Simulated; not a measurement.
# As12Ru3, r2SCAN: a self-consistent calculation at fixed positions

Program: an electronic-structure code (development build), plane waves with its own PAW datasets. The cell is a known structure type with other elements put in, at an estimated volume. It was generated, and needn't be a real material.

## Input

Lengths are in Å, energies in eV and positions fractional. Keys for the starting density, mixing and convergence are left out.

```yaml
crystal:
  lattice:
    - [7.863712, 0.0, 0.0]
    - [-2.687666, 6.972495, 0.0]
    - [-0.03011, -0.972469, 4.832088]
  atoms:
    - { symbol: As, position: [0.1249, 0.2961, 0.7952] }
    - { symbol: As, position: [0.8751, 0.7039, 0.2048] }
    - { symbol: As, position: [0.7685, 0.8321, 0.6086] }
    - { symbol: As, position: [0.2315, 0.1679, 0.3914] }
    - { symbol: Ru, position: [0.3286, 0.62065, 0.05828] }
    - { symbol: Ru, position: [0.6714, 0.37935, 0.94172] }
    - { symbol: As, position: [0.5489, 0.5729, 0.7271] }
    - { symbol: As, position: [0.4511, 0.4271, 0.2729] }
    - { symbol: Ru, position: [0.0, 0.0, 0.0] }
    - { symbol: As, position: [0.563, 0.9144, 0.3405] }
    - { symbol: As, position: [0.437, 0.0856, 0.6595] }
    - { symbol: As, position: [0.099, 0.6317, 0.4021] }
    - { symbol: As, position: [0.901, 0.3683, 0.5979] }
    - { symbol: As, position: [0.2148, 0.8378, 0.822] }
    - { symbol: As, position: [0.7852, 0.1622, 0.178] }
kpoints:
  mp_grid: { grid: [3, 3, 4], shift: [0.0, 0.0, 0.0] }
magnetization:
  spin_polarized: false
scf:
  occupations: { method: fermi_dirac, width: 0.0118 }
  lower_state_search: "off"
hamiltonian:
  pseudopotentials: { kind: paw }
  xc: r2scan
basis:
  ecutwfc: 500
```

## Result

- Free energy: -76049.1482 eV per cell, -5069.9432 eV per atom (its zero depends on the PAW datasets)
- Energy extrapolated to zero smearing: -76049.1482 eV per cell
- Valence electrons: 228
- k-points at the start of the run: 19
- Spin: not polarised

Electrons near each atom are the smooth valence density's integral over a sphere (radii in Å: As 1.40, Ru 1.40). The spheres may overlap, only waves up to 11 Å⁻¹ are summed, and the values aren't ionic charges.

| Atom | Electrons |
|---|---|
| As 1 | 14.49 |
| As 2 | 14.49 |
| As 3 | 14.51 |
| As 4 | 14.51 |
| Ru 5 | 15.46 |
| Ru 6 | 15.46 |
| As 7 | 14.63 |
| As 8 | 14.63 |
| Ru 9 | 15.44 |
| As 10 | 14.48 |
| As 11 | 14.48 |
| As 12 | 14.49 |
| As 13 | 14.49 |
| As 14 | 14.44 |
| As 15 | 14.44 |

Long-wave Fourier components of the smooth valence density, as its integral over the cell times exp(-iG·r), in electrons:

| h k l | d, Å | Re | Im |
|---|---|---|---|
| 1 0 0 | 7.315 | 0.21 | 0.00 |
| 0 1 0 | 6.835 | -6.14 | 0.00 |
| 1 -1 0 | 6.273 | 9.38 | 0.00 |
| 0 0 1 | 4.832 | -1.54 | 0.00 |
| 0 1 -1 | 4.373 | -11.5 | 0.00 |
| 1 1 0 | 4.273 | 8.97 | 0.00 |
| 1 0 -1 | 4.185 | -1.48 | 0.00 |
| 1 -1 1 | 4.059 | 15.2 | 0.00 |
| 1 0 1 | 3.895 | 12.3 | 0.00 |
| 2 -1 0 | 3.869 | -7.34 | 0.00 |
| 2 0 0 | 3.658 | -1.92 | 0.00 |
| 1 -2 0 | 3.653 | -4.51 | 0.00 |
| 1 -1 -1 | 3.633 | 0.95 | 0.00 |
| 0 1 1 | 3.623 | 1.72 | 0.00 |

This state isn't known to be the ground state.
